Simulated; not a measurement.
# O2PtLiAg, a composed functional: a self-consistent calculation at fixed positions

Program: an electronic-structure code (development build), plane waves with its own PAW datasets. The cell is a stack of two films. It was generated, and needn't be a real material.

## Input

Lengths are in Å, energies in eV and positions fractional. Keys for the starting density, mixing and convergence are left out.

```yaml
crystal:
  lattice:
    - [3.187091, -0.033464, -0.025177]
    - [0.039129, -3.575862, -0.128357]
    - [-0.051701, 0.225419, 6.57004]
  atoms:
    - { symbol: O, position: [0.323591, 0.356161, 0.069579] }
    - { symbol: O, position: [0.390319, 0.788293, 0.37198] }
    - { symbol: Pt, position: [0.878069, 0.614593, 0.213067] }
    - { symbol: Li, position: [0.424086, 0.989603, 0.842885] }
    - { symbol: Ag, position: [0.017922, 0.575898, 0.602844] }
kpoints:
  mp_grid: { grid: [6, 5, 3], shift: [0.5, 0.0, 0.5] }
magnetization:
  spin_polarized: false
scf:
  occupations: { method: fermi_dirac }
  lower_state_search: "off"
hamiltonian:
  pseudopotentials: { kind: paw }
  xc: { exchange: r2scan, correlation: pbesol }
basis:
  ecutwfc: 500
```

## Result

- Free energy: -21504.2131 eV per cell, -4300.8426 eV per atom (its zero depends on the PAW datasets)
- Energy extrapolated to zero smearing: -21504.1623 eV per cell
- Valence electrons: 52
- k-points at the start of the run: 45
- Spin: not polarised

Electrons near each atom are the smooth valence density's integral over a sphere (radii in Å: O 0.95, Pt 1.40, Li 1.40, Ag 1.40). The spheres may overlap, only waves up to 11 Å⁻¹ are summed, and the values aren't ionic charges.

| Atom | Electrons |
|---|---|
| O 1 | 5.67 |
| O 2 | 5.72 |
| Pt 3 | 17.34 |
| Li 4 | 2.85 |
| Ag 5 | 18.06 |

Long-wave Fourier components of the smooth valence density, as its integral over the cell times exp(-iG·r), in electrons:

| h k l | d, Å | Re | Im |
|---|---|---|---|
| 0 0 1 | 6.557 | -7.45 | -9.55 |
| 0 1 0 | 3.569 | -21.6 | 15.5 |
| 0 0 2 | 3.279 | -4.57 | -15.2 |
| 0 1 -1 | 3.231 | -0.05 | -12.6 |
| 1 0 0 | 3.186 | 14.0 | -1.56 |
| 0 1 1 | 3.046 | 9.83 | -6.26 |
| 1 0 -1 | 2.882 | -13.3 | -1.24 |
| 1 0 1 | 2.849 | -3.29 | 2.57 |
| 0 1 -2 | 2.503 | -0.27 | -22.4 |
| 1 1 0 | 2.402 | -18.6 | 4.59 |
| 1 -1 0 | 2.353 | -11.1 | -9.76 |
| 0 1 2 | 2.334 | 2.20 | 9.84 |
| 1 0 -2 | 2.302 | -4.86 | 8.02 |
| 1 1 -1 | 2.299 | 5.57 | -0.98 |

This state isn't known to be the ground state.
